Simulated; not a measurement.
# SrSnHGa, Hartree-Fock: a self-consistent calculation at fixed positions

Program: an electronic-structure code (development build), plane waves with its own PAW datasets. The cell is strained, with displaced atoms. It was generated, and needn't be a real material.

## Input

Lengths are in Å, energies in eV and positions fractional. Keys for the starting density, mixing and convergence are left out.

```yaml
crystal:
  lattice:
    - [4.44308, -0.01894, -0.053784]
    - [-2.237943, 3.885069, 0.09229]
    - [-0.062282, 0.087446, 5.015466]
  atoms:
    - { symbol: Sr, position: [0.010208, 0.976509, 0.997389] }
    - { symbol: Sn, position: [0.33007, 0.664794, 0.465245] }
    - { symbol: H, position: [0.674455, 0.320645, 0.940663] }
    - { symbol: Ga, position: [0.654289, 0.332451, 0.606598] }
kpoints:
  mp_grid: { grid: [3, 3, 2], shift: [0, 0, 0] }
magnetization:
  spin_polarized: false
scf:
  occupations: { method: fermi_dirac }
hamiltonian:
  pseudopotentials: { kind: paw }
  xc: hf
basis:
  ecutwfc: 420
```

## Result

The hybrid ran on the mesh above. Its free energy and density were then corrected to a 5×5×4 mesh, by adding the change that a PBE run showed between the two meshes.

- Free energy: -13229.3127 eV per cell, -3307.3282 eV per atom (its zero depends on the PAW datasets)
- Valence electrons: 38
- k-points at the start of the run: 10
- Spin: not polarised

Electrons near each atom are the smooth valence density's integral over a sphere (radii in Å: Sr 1.40, Sn 1.40, H 0.66, Ga 1.40). The spheres may overlap, only waves up to 11 Å⁻¹ are summed, and the values aren't ionic charges.

| Atom | Electrons |
|---|---|
| Sr 1 | 7.96 |
| Sn 2 | 12.44 |
| H 3 | 0.72 |
| Ga 4 | 12.16 |

Long-wave Fourier components of the smooth valence density, as its integral over the cell times exp(-iG·r), in electrons:

| h k l | d, Å | Re | Im |
|---|---|---|---|
| 0 0 1 | 5.012 | -11.8 | 4.90 |
| 0 1 0 | 3.874 | -4.76 | -0.20 |
| 1 -1 0 | 3.867 | -4.39 | -2.51 |
| 1 0 0 | 3.841 | -5.18 | 0.08 |
| 1 -1 -1 | 3.120 | 4.56 | -0.50 |
| 0 1 1 | 3.117 | 19.1 | -2.64 |
| 1 0 -1 | 3.054 | 18.8 | 3.85 |
| 1 0 1 | 3.042 | 5.71 | -0.90 |
| 0 1 -1 | 3.016 | 5.12 | 1.29 |
| 1 -1 1 | 3.006 | 18.1 | -3.57 |
| 0 0 2 | 2.506 | 12.1 | -4.62 |
| 1 -2 0 | 2.240 | 16.9 | -0.67 |
| 1 1 0 | 2.225 | 16.9 | 1.08 |
| 2 -1 0 | 2.221 | 16.7 | 0.40 |

This state isn't known to be the ground state.
